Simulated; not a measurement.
# Pd2Tl3Nd3Pt, a composed functional: a self-consistent calculation at fixed positions

Program: an electronic-structure code (development build), plane waves with its own PAW datasets. The cell is a crystal's, with a point defect. It was generated, and needn't be a real material.

## Input

Lengths are in Å, energies in eV and positions fractional. Keys for the starting density, mixing and convergence are left out.

```yaml
crystal:
  lattice:
    - [3.839979, 6.798754, 0.04241]
    - [-3.855218, 6.807552, -0.000382]
    - [0.02138, 0.012123, 3.82661]
  atoms:
    - { symbol: Pd, position: [0.993192, 0.001263, 0.524345] }
    - { symbol: Tl, position: [0.224558, 0.773586, 0.072269] }
    - { symbol: Tl, position: [0.778211, 0.009595, 0.962444] }
    - { symbol: Tl, position: [0.0253, 0.226744, 0.030944] }
    - { symbol: Nd, position: [0.571916, 0.431059, 0.508281] }
    - { symbol: Nd, position: [0.42536, 0.016976, 0.59423] }
    - { symbol: Nd, position: [0.962789, 0.612341, 0.488733] }
    - { symbol: Pt, position: [0.344922, 0.304608, 0.025581] }
    - { symbol: Pd, position: [0.691884, 0.641579, 0.942927] }
kpoints:
  mp_grid: { grid: [3, 3, 5], shift: [0.5, 0.5, 0.0] }
magnetization:
  spin_polarized: false
scf:
  occupations: { method: fermi_dirac }
  lower_state_search: "off"
hamiltonian:
  pseudopotentials: { kind: paw }
  xc: { exchange: { rpbe: 0.42, slater: 0.58 }, correlation: pbe }
basis:
  ecutwfc: 420
```

## Result

- Free energy: -81285.8323 eV per cell, -9031.7591 eV per atom (its zero depends on the PAW datasets)
- Energy extrapolated to zero smearing: -81284.9471 eV per cell
- Valence electrons: 135
- k-points at the start of the run: 23
- Spin: not polarised

Electrons near each atom are the smooth valence density's integral over a sphere (radii in Å: Pd 1.40, Tl 1.40, Nd 1.40, Pt 1.40). The spheres may overlap, only waves up to 11 Å⁻¹ are summed, and the values aren't ionic charges.

| Atom | Electrons |
|---|---|
| Pd 1 | 17.77 |
| Tl 2 | 11.53 |
| Tl 3 | 11.66 |
| Tl 4 | 11.49 |
| Nd 5 | 11.53 |
| Nd 6 | 11.67 |
| Nd 7 | 11.60 |
| Pt 8 | 17.01 |
| Pd 9 | 17.38 |

Long-wave Fourier components of the smooth valence density, as its integral over the cell times exp(-iG·r), in electrons:

| h k l | d, Å | Re | Im |
|---|---|---|---|
| 1 1 0 | 6.803 | 2.69 | 0.22 |
| 0 1 0 | 6.705 | 7.28 | -1.89 |
| 1 0 0 | 6.691 | 6.73 | 3.35 |
| 1 2 0 | 3.911 | 22.3 | 8.65 |
| 2 1 0 | 3.903 | 22.4 | -2.13 |
| 1 -1 0 | 3.847 | 28.0 | -10.7 |
| 0 0 1 | 3.826 | 12.9 | 5.97 |
| 2 2 0 | 3.401 | 13.4 | 3.00 |
| 0 2 0 | 3.352 | 6.84 | -9.17 |
| 2 0 0 | 3.346 | 7.12 | 5.18 |
| 1 1 1 | 3.344 | -8.04 | -7.54 |
| 1 0 1 | 3.340 | -17.8 | -6.90 |
| 0 1 -1 | 3.333 | -5.79 | -8.91 |
| 1 1 -1 | 3.326 | -15.7 | 2.72 |

This state isn't known to be the ground state.
